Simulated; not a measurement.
# Yb7Tl4, PBE: a self-consistent calculation at fixed positions

Program: an electronic-structure code (development build), plane waves with its own PAW datasets. The cell is a crystal's, with a point defect. It was generated, and needn't be a real material.

## Input

Lengths are in Å, energies in eV and positions fractional. Keys for the starting density, mixing and convergence are left out.

```yaml
crystal:
  lattice:
    - [7.259024, 0.215098, -0.020452]
    - [0.157069, 5.395243, -0.02834]
    - [-0.027832, -0.052814, 10.039915]
  atoms:
    - { symbol: Yb, position: [0.14981, 0.314174, 0.037812] }
    - { symbol: Yb, position: [0.329803, 0.796311, 0.523473] }
    - { symbol: Yb, position: [0.863784, 0.763716, 0.908121] }
    - { symbol: Yb, position: [0.039408, 0.146958, 0.679] }
    - { symbol: Yb, position: [0.511681, 0.73782, 0.174604] }
    - { symbol: Yb, position: [0.563938, 0.297914, 0.809901] }
    - { symbol: Yb, position: [0.948113, 0.721377, 0.312258] }
    - { symbol: Tl, position: [0.25895, 0.288894, 0.387155] }
    - { symbol: Tl, position: [0.29744, 0.761591, 0.938692] }
    - { symbol: Tl, position: [0.686261, 0.248457, 0.124354] }
    - { symbol: Tl, position: [0.750704, 0.784112, 0.607891] }
kpoints:
  mp_grid: { grid: [3, 4, 2], shift: [0.5, 0.5, 0.5] }
magnetization:
  spin_polarized: false
scf:
  occupations: { method: fermi_dirac }
  lower_state_search: "off"
hamiltonian:
  pseudopotentials: { kind: paw }
  xc: pbe
basis:
  ecutwfc: 420
```

## Result

- Free energy: -142341.9633 eV per cell, -12940.1785 eV per atom (its zero depends on the PAW datasets)
- Energy extrapolated to zero smearing: -142341.5866 eV per cell
- Valence electrons: 220
- k-points at the start of the run: 12
- Spin: not polarised

Electrons near each atom are the smooth valence density's integral over a sphere (radii in Å: Yb 1.40, Tl 1.40). The spheres may overlap, only waves up to 11 Å⁻¹ are summed, and the values aren't ionic charges.

| Atom | Electrons |
|---|---|
| Yb 1 | 22.00 |
| Yb 2 | 22.02 |
| Yb 3 | 22.01 |
| Yb 4 | 21.99 |
| Yb 5 | 22.05 |
| Yb 6 | 21.93 |
| Yb 7 | 21.93 |
| Tl 8 | 11.34 |
| Tl 9 | 11.45 |
| Tl 10 | 11.35 |
| Tl 11 | 11.36 |

Long-wave Fourier components of the smooth valence density, as its integral over the cell times exp(-iG·r), in electrons:

| h k l | d, Å | Re | Im |
|---|---|---|---|
| 0 0 1 | 10.039 | 20.3 | 6.60 |
| 1 0 0 | 7.250 | 8.34 | -9.01 |
| 1 0 -1 | 5.892 | 3.33 | 9.71 |
| 1 0 1 | 5.863 | -13.4 | 21.9 |
| 0 1 0 | 5.388 | 1.23 | 26.4 |
| 0 0 2 | 5.020 | 3.07 | -3.64 |
| 0 1 -1 | 4.768 | -44.9 | -33.6 |
| 0 1 1 | 4.727 | 9.34 | 0.07 |
| 1 1 0 | 4.451 | -8.80 | -4.51 |
| 1 -1 0 | 4.208 | 25.8 | 4.25 |
| 1 0 -2 | 4.137 | 8.23 | -49.2 |
| 1 0 2 | 4.117 | -0.95 | -25.3 |
| 1 1 -1 | 4.087 | -8.90 | -8.58 |
| 1 1 1 | 4.052 | -11.8 | 37.4 |

This state isn't known to be the ground state.
